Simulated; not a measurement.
# IrAl6Ba2Ca, a composed functional: a self-consistent calculation at fixed positions

Program: an electronic-structure code (development build), plane waves with its own PAW datasets. The cell is a known structure type with other elements put in, at an estimated volume. It was generated, and needn't be a real material.

## Input

Lengths are in Å, energies in eV and positions fractional. Keys for the starting density, mixing and convergence are left out.

```yaml
crystal:
  lattice:
    - [0.0, 4.471623, 4.471623]
    - [4.471623, 0.0, 4.471623]
    - [4.471623, 4.471623, 0.0]
  atoms:
    - { symbol: Ir, position: [0.5, 0.5, 0.5] }
    - { symbol: Al, position: [0.7326, 0.2674, 0.2674] }
    - { symbol: Al, position: [0.2674, 0.7326, 0.2674] }
    - { symbol: Al, position: [0.2674, 0.7326, 0.7326] }
    - { symbol: Al, position: [0.7326, 0.2674, 0.7326] }
    - { symbol: Al, position: [0.2674, 0.2674, 0.7326] }
    - { symbol: Al, position: [0.7326, 0.7326, 0.2674] }
    - { symbol: Ba, position: [0.25, 0.25, 0.25] }
    - { symbol: Ba, position: [0.75, 0.75, 0.75] }
    - { symbol: Ca, position: [0.0, 0.0, 0.0] }
kpoints:
  mp_grid: { grid: [4, 4, 4], shift: [0.0, 0.0, 0.0] }
magnetization:
  spin_polarized: false
scf:
  occupations: { method: fermi_dirac, width: 0.0559 }
  lower_state_search: "off"
hamiltonian:
  pseudopotentials: { kind: paw }
  xc: { exchange: { b88: 0.85, rpbe: 0.15 }, correlation: lda }
basis:
  ecutwfc: 420
```

## Result

- Free energy: -29279.1136 eV per cell, -2927.9114 eV per atom (its zero depends on the PAW datasets)
- Energy extrapolated to zero smearing: -29279.0599 eV per cell
- Valence electrons: 65
- k-points at the start of the run: 8
- Spin: not polarised

Electrons near each atom are the smooth valence density's integral over a sphere (radii in Å: Ir 1.40, Al 1.40, Ba 1.40, Ca 1.40). The spheres may overlap, only waves up to 11 Å⁻¹ are summed, and the values aren't ionic charges.

| Atom | Electrons |
|---|---|
| Ir 1 | 17.56 |
| Al 2 | 2.92 |
| Al 3 | 2.92 |
| Al 4 | 2.92 |
| Al 5 | 2.92 |
| Al 6 | 2.92 |
| Al 7 | 2.92 |
| Ba 8 | 7.66 |
| Ba 9 | 7.66 |
| Ca 10 | 9.53 |

Long-wave Fourier components of the smooth valence density, as its integral over the cell times exp(-iG·r), in electrons:

| h k l | d, Å | Re | Im |
|---|---|---|---|
| 0 0 1 | 5.163 | -7.13 | 0.00 |
| 0 1 0 | 5.163 | -7.13 | 0.00 |
| 1 0 0 | 5.163 | -7.13 | 0.00 |
| 1 1 1 | 5.163 | -7.13 | 0.00 |
| 0 1 1 | 4.472 | 12.0 | 0.00 |
| 1 0 1 | 4.472 | 12.0 | 0.00 |
| 1 1 0 | 4.472 | 12.0 | 0.00 |
| 0 1 -1 | 3.162 | 23.0 | 0.00 |
| 1 0 -1 | 3.162 | 23.0 | 0.00 |
| 1 1 2 | 3.162 | 23.0 | 0.00 |
| 1 2 1 | 3.162 | 23.0 | 0.00 |
| 1 -1 0 | 3.162 | 23.0 | 0.00 |
| 2 1 1 | 3.162 | 23.0 | 0.00 |
| 0 1 2 | 2.696 | -3.92 | 0.00 |

This state isn't known to be the ground state.
